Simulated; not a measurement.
# S8Dy4Cu4, PBE: a self-consistent calculation at fixed positions

Program: an electronic-structure code (development build), plane waves with its own PAW datasets. The cell is strained, with displaced atoms. It was generated, and needn't be a real material.

## Input

Lengths are in Å, energies in eV and positions fractional. Keys for the starting density, mixing and convergence are left out.

```yaml
crystal:
  lattice:
    - [13.473352, 0.007448, -0.116024]
    - [0.002208, 4.172351, 0.013265]
    - [-0.054224, 0.020914, 6.330569]
  atoms:
    - { symbol: S, position: [0.301055, 0.23809, 0.211512] }
    - { symbol: S, position: [0.213143, 0.734709, 0.723529] }
    - { symbol: S, position: [0.798524, 0.251749, 0.309784] }
    - { symbol: S, position: [0.698181, 0.776335, 0.774028] }
    - { symbol: S, position: [0.455349, 0.290122, 0.759199] }
    - { symbol: S, position: [0.049226, 0.757127, 0.224859] }
    - { symbol: S, position: [0.956446, 0.314489, 0.732303] }
    - { symbol: S, position: [0.549472, 0.807763, 0.256224] }
    - { symbol: Dy, position: [0.126365, 0.19432, 0.514227] }
    - { symbol: Dy, position: [0.358582, 0.7327, 0.001901] }
    - { symbol: Dy, position: [0.624357, 0.253983, 0.031595] }
    - { symbol: Dy, position: [0.870022, 0.769505, 0.492563] }
    - { symbol: Cu, position: [0.463482, 0.280377, 0.422044] }
    - { symbol: Cu, position: [0.064216, 0.81297, 0.868175] }
    - { symbol: Cu, position: [0.940367, 0.220858, 0.138239] }
    - { symbol: Cu, position: [0.555405, 0.763244, 0.591783] }
kpoints:
  mp_grid: { grid: [2, 4, 3], shift: [0.5, 0.5, 0.0] }
magnetization:
  spin_polarized: false
scf:
  occupations: { method: fermi_dirac }
  lower_state_search: "off"
hamiltonian:
  pseudopotentials: { kind: paw }
  xc: pbe
basis:
  ecutwfc: 420
```

## Result

- Free energy: -76142.9342 eV per cell, -4758.9334 eV per atom (its zero depends on the PAW datasets)
- Energy extrapolated to zero smearing: -76141.3828 eV per cell
- Valence electrons: 204
- k-points at the start of the run: 12
- Spin: not polarised

Electrons near each atom are the smooth valence density's integral over a sphere (radii in Å: S 1.32, Dy 1.40, Cu 1.40). The spheres may overlap, only waves up to 11 Å⁻¹ are summed, and the values aren't ionic charges.

| Atom | Electrons |
|---|---|
| S 1 | 5.37 |
| S 2 | 5.46 |
| S 3 | 5.50 |
| S 4 | 5.34 |
| S 5 | 5.43 |
| S 6 | 5.36 |
| S 7 | 5.34 |
| S 8 | 5.51 |
| Dy 9 | 17.85 |
| Dy 10 | 17.92 |
| Dy 11 | 17.86 |
| Dy 12 | 17.95 |
| Cu 13 | 18.58 |
| Cu 14 | 18.54 |
| Cu 15 | 18.42 |
| Cu 16 | 18.73 |

Long-wave Fourier components of the smooth valence density, as its integral over the cell times exp(-iG·r), in electrons:

| h k l | d, Å | Re | Im |
|---|---|---|---|
| 1 0 0 | 13.472 | -0.91 | 0.39 |
| 2 0 0 | 6.736 | 50.0 | -4.61 |
| 0 0 1 | 6.330 | -7.72 | -1.62 |
| 1 0 -1 | 5.767 | -6.10 | -6.87 |
| 1 0 1 | 5.691 | 11.3 | -4.41 |
| 2 0 -1 | 4.653 | -35.6 | 1.90 |
| 2 0 1 | 4.574 | 16.7 | -0.28 |
| 3 0 0 | 4.491 | -5.64 | 7.20 |
| 0 1 0 | 4.172 | 12.2 | 0.04 |
| 1 1 0 | 3.987 | 18.2 | 0.27 |
| 1 -1 0 | 3.984 | 10.3 | -1.60 |
| 3 0 -1 | 3.693 | 59.7 | 2.08 |
| 3 0 1 | 3.633 | 83.6 | -1.38 |
| 2 1 0 | 3.549 | 1.01 | -17.9 |

This state isn't known to be the ground state.
